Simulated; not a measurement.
# Er2Sb2, r2SCAN +U: a self-consistent calculation at fixed positions

Program: an electronic-structure code (development build), plane waves with its own PAW datasets. The cell is a known structure type with other elements put in, at an estimated volume. It was generated, and needn't be a real material.

## Input

Lengths are in Å, energies in eV and positions fractional. Keys for the starting density, mixing and convergence are left out.

```yaml
crystal:
  lattice:
    - [3.08034819, 3.08034819, 0.0]
    - [-3.08034819, 3.08034819, 0.0]
    - [0.0, 0.0, 6.16069637]
  atoms:
    - { symbol: Er, position: [0.0, 0.0, 0.0], spin: 3.0 }
    - { symbol: Er, position: [0.5, 0.5, 0.5], spin: 3.0 }
    - { symbol: Sb, position: [0.0, 0.0, 0.5] }
    - { symbol: Sb, position: [0.5, 0.5, 0.0] }
kpoints:
  mp_grid: { grid: [4, 4, 3], shift: [0.5, 0.5, 0.0] }
magnetization:
  spin_polarized: true
scf:
  occupations: { method: fermi_dirac, width: 0.0474 }
hamiltonian:
  pseudopotentials: { kind: paw }
  xc: r2scan
  hubbard:
    projectors: all-electron-ortho-atomic
    sites: [{ species: Er, l: f, u_eff: 2.1 }]
basis:
  ecutwfc: 500
```

## Result

- Free energy: -37202.5548 eV per cell, -9300.6387 eV per atom (its zero depends on the PAW datasets)
- Energy extrapolated to zero smearing: -37202.5503 eV per cell
- Valence electrons: 74
- k-points at the start of the run: 24 (the crystal's symmetry wasn't imposed)
- Spin: collinear
- Total spin moment of the cell: about 6.0 μB

Electrons near each atom are the smooth valence density's integral over a sphere (radii in Å: Er 1.40, Sb 1.40). The spheres may overlap, only waves up to 11 Å⁻¹ are summed, and the values aren't ionic charges. The spin moments are the program's own, from other spheres that don't overlap.

| Atom | Electrons | Spin moment, μB |
|---|---|---|
| Er 1 | 19.73 | 3.01 |
| Er 2 | 19.73 | 3.01 |
| Sb 3 | 13.36 | -0.04 |
| Sb 4 | 13.36 | -0.04 |

Long-wave Fourier components of the smooth valence density, as its integral over the cell times exp(-iG·r), in electrons:

| h k l | d, Å | Re | Im |
|---|---|---|---|
| 0 1 1 | 3.557 | 11.2 | 0.00 |
| 0 1 -1 | 3.557 | 11.2 | 0.00 |
| 1 0 1 | 3.557 | 11.2 | 0.00 |
| 1 0 -1 | 3.557 | 11.2 | 0.00 |
| 1 1 0 | 3.080 | 47.3 | 0.00 |
| 1 -1 0 | 3.080 | 47.3 | 0.00 |
| 0 0 2 | 3.080 | 47.3 | 0.00 |
| 0 2 0 | 2.178 | 35.0 | 0.00 |
| 2 0 0 | 2.178 | 35.0 | 0.00 |
| 1 1 2 | 2.178 | 35.0 | 0.00 |
| 1 1 -2 | 2.178 | 35.0 | 0.00 |
| 1 -1 2 | 2.178 | 35.0 | 0.00 |
| 1 -1 -2 | 2.178 | 35.0 | 0.00 |
| 1 2 1 | 1.857 | 8.04 | 0.00 |

This state isn't known to be the ground state. An open f shell has many self-consistent states, and a run often ends in a higher one.
